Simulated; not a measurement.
# Na6P2S8, a composed functional: a self-consistent calculation at fixed positions

Program: an electronic-structure code (development build), plane waves with its own PAW datasets. The cell is strained, with displaced atoms. It was generated, and needn't be a real material.

## Input

Lengths are in Å, energies in eV and positions fractional. Keys for the starting density, mixing and convergence are left out.

```yaml
crystal:
  lattice:
    - [6.606961, -0.132186, 0.069591]
    - [-0.132186, 7.140201, -0.00197]
    - [0.070836, -0.002006, 7.060804]
  atoms:
    - { symbol: Na, position: [0.01389, 0.494878, 0.412608] }
    - { symbol: Na, position: [0.507829, 0.977125, 0.578837] }
    - { symbol: Na, position: [0.490948, 0.002062, 0.084642] }
    - { symbol: Na, position: [0.01452, 0.509555, 0.935783] }
    - { symbol: Na, position: [0.991335, 0.998452, 0.997319] }
    - { symbol: Na, position: [0.502997, 0.501993, 0.499573] }
    - { symbol: P, position: [0.995736, 0.977325, 0.520115] }
    - { symbol: P, position: [0.498542, 0.518863, 0.011488] }
    - { symbol: S, position: [0.327012, 0.330217, 0.135006] }
    - { symbol: S, position: [0.361664, 0.676544, 0.843703] }
    - { symbol: S, position: [0.715715, 0.671062, 0.174895] }
    - { symbol: S, position: [0.63597, 0.311625, 0.848831] }
    - { symbol: S, position: [0.823336, 0.150097, 0.309302] }
    - { symbol: S, position: [0.852482, 0.821365, 0.646685] }
    - { symbol: S, position: [0.178267, 0.865459, 0.336982] }
    - { symbol: S, position: [0.146785, 0.182706, 0.649965] }
kpoints:
  mp_grid: { grid: [3, 3, 3], shift: [0.5, 0.5, 0.0] }
magnetization:
  spin_polarized: false
scf:
  occupations: { method: fermi_dirac, width: 0.045 }
  lower_state_search: "off"
hamiltonian:
  pseudopotentials: { kind: paw }
  xc: { exchange: rpw86, correlation: pbe }
basis:
  ecutwfc: 420
```

## Result

- Free energy: -17850.1691 eV per cell, -1115.6356 eV per atom (its zero depends on the PAW datasets)
- Energy extrapolated to zero smearing: -17850.1691 eV per cell
- Valence electrons: 112
- k-points at the start of the run: 14
- Spin: not polarised

Electrons near each atom are the smooth valence density's integral over a sphere (radii in Å: Na 1.40, P 1.39, S 1.32). The spheres may overlap, only waves up to 11 Å⁻¹ are summed, and the values aren't ionic charges.

| Atom | Electrons |
|---|---|
| Na 1 | 8.26 |
| Na 2 | 8.29 |
| Na 3 | 8.31 |
| Na 4 | 8.30 |
| Na 5 | 8.26 |
| Na 6 | 8.20 |
| P 7 | 6.44 |
| P 8 | 5.90 |
| S 9 | 5.64 |
| S 10 | 5.68 |
| S 11 | 5.41 |
| S 12 | 5.45 |
| S 13 | 5.34 |
| S 14 | 6.00 |
| S 15 | 5.64 |
| S 16 | 5.56 |

Long-wave Fourier components of the smooth valence density, as its integral over the cell times exp(-iG·r), in electrons:

| h k l | d, Å | Re | Im |
|---|---|---|---|
| 0 1 0 | 7.136 | 1.62 | 1.74 |
| 0 0 1 | 7.060 | 1.35 | -2.07 |
| 1 0 0 | 6.602 | 0.51 | -0.36 |
| 0 1 1 | 5.019 | -1.73 | -2.00 |
| 0 1 -1 | 5.019 | -0.37 | -1.94 |
| 1 -1 0 | 4.942 | 1.11 | 1.38 |
| 1 0 1 | 4.872 | 0.48 | -2.16 |
| 1 0 -1 | 4.773 | -1.15 | 0.98 |
| 1 1 0 | 4.756 | -1.76 | 1.70 |
| 1 -1 1 | 4.078 | -2.59 | 0.62 |
| 1 -1 -1 | 4.020 | 0.18 | -2.72 |
| 1 1 1 | 3.972 | -0.42 | 4.62 |
| 1 1 -1 | 3.917 | 0.31 | 0.27 |
| 0 2 0 | 3.568 | 32.4 | 1.58 |

This state isn't known to be the ground state.
